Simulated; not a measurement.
# Ag2Gd2, LDA: a self-consistent calculation at fixed positions

Program: an electronic-structure code (development build), plane waves with its own PAW datasets. The cell matches entry 1509358 of the Crystallography Open Database, at 0.999 times its volume per atom.

## Input

Lengths are in Å, energies in eV and positions fractional. Keys for the starting density, mixing and convergence are left out.

```yaml
crystal:
  lattice:
    - [3.65901086, 3.65901086, 0.0]
    - [3.65901086, -3.65901086, 0.0]
    - [0.0, 0.0, 3.65901086]
  symmetry: { detect: false, time_reversal: true }
  atoms:
    - { symbol: Ag, position: [0.0, 0.0, 0.0] }
    - { symbol: Ag, position: [0.5, 0.5, 0.0] }
    - { symbol: Gd, position: [0.0, 0.5, 0.5], spin: 7.0 }
    - { symbol: Gd, position: [0.5, 0.0, 0.5], spin: 7.0 }
kpoints:
  mp_grid: { grid: [4, 4, 5], shift: [0.0, 0.0, 0.0] }
magnetization:
  spin_polarized: true
scf:
  occupations: { method: fermi_dirac, width: 0.0413 }
  lower_state_search: standard
hamiltonian:
  pseudopotentials: { kind: paw }
  xc: lda
basis:
  ecutwfc: 420
```

## Result

- Free energy: -33171.1657 eV per cell, -8292.7914 eV per atom (its zero depends on the PAW datasets)
- Energy extrapolated to zero smearing: -33171.1540 eV per cell
- Valence electrons: 74
- k-points at the start of the run: 42
- Spin: collinear
- Total spin moment of the cell: about 0.0 μB

Electrons near each atom are the smooth valence density's integral over a sphere (radii in Å: Ag 1.40, Gd 1.40). The spheres may overlap, only waves up to 11 Å⁻¹ are summed, and the values aren't ionic charges. The spin moments are the program's own, from other spheres that don't overlap.

| Atom | Electrons | Spin moment, μB |
|---|---|---|
| Ag 1 | 18.12 | 0.00 |
| Ag 2 | 18.12 | 0.00 |
| Gd 3 | 15.68 | 6.98 |
| Gd 4 | 15.68 | -6.97 |

Long-wave Fourier components of the smooth valence density, as its integral over the cell times exp(-iG·r), in electrons:

| h k l | d, Å | Re | Im |
|---|---|---|---|
| 0 0 1 | 3.659 | 4.52 | 0.00 |
| 1 1 0 | 3.659 | 4.54 | 0.00 |
| 1 -1 0 | 3.659 | 4.54 | 0.00 |
| 0 2 0 | 2.587 | 40.3 | 0.00 |
| 1 1 1 | 2.587 | 40.3 | 0.00 |
| 1 1 -1 | 2.587 | 40.3 | 0.00 |
| 1 -1 1 | 2.587 | 40.3 | 0.00 |
| 1 -1 -1 | 2.587 | 40.3 | 0.00 |
| 2 0 0 | 2.587 | 40.3 | 0.00 |
| 0 2 1 | 2.112 | 3.39 | 0.00 |
| 0 2 -1 | 2.112 | 3.39 | 0.00 |
| 2 0 1 | 2.112 | 3.39 | 0.00 |
| 2 0 -1 | 2.112 | 3.39 | 0.00 |
| 0 0 2 | 1.829 | 25.7 | 0.00 |

This state isn't known to be the ground state.
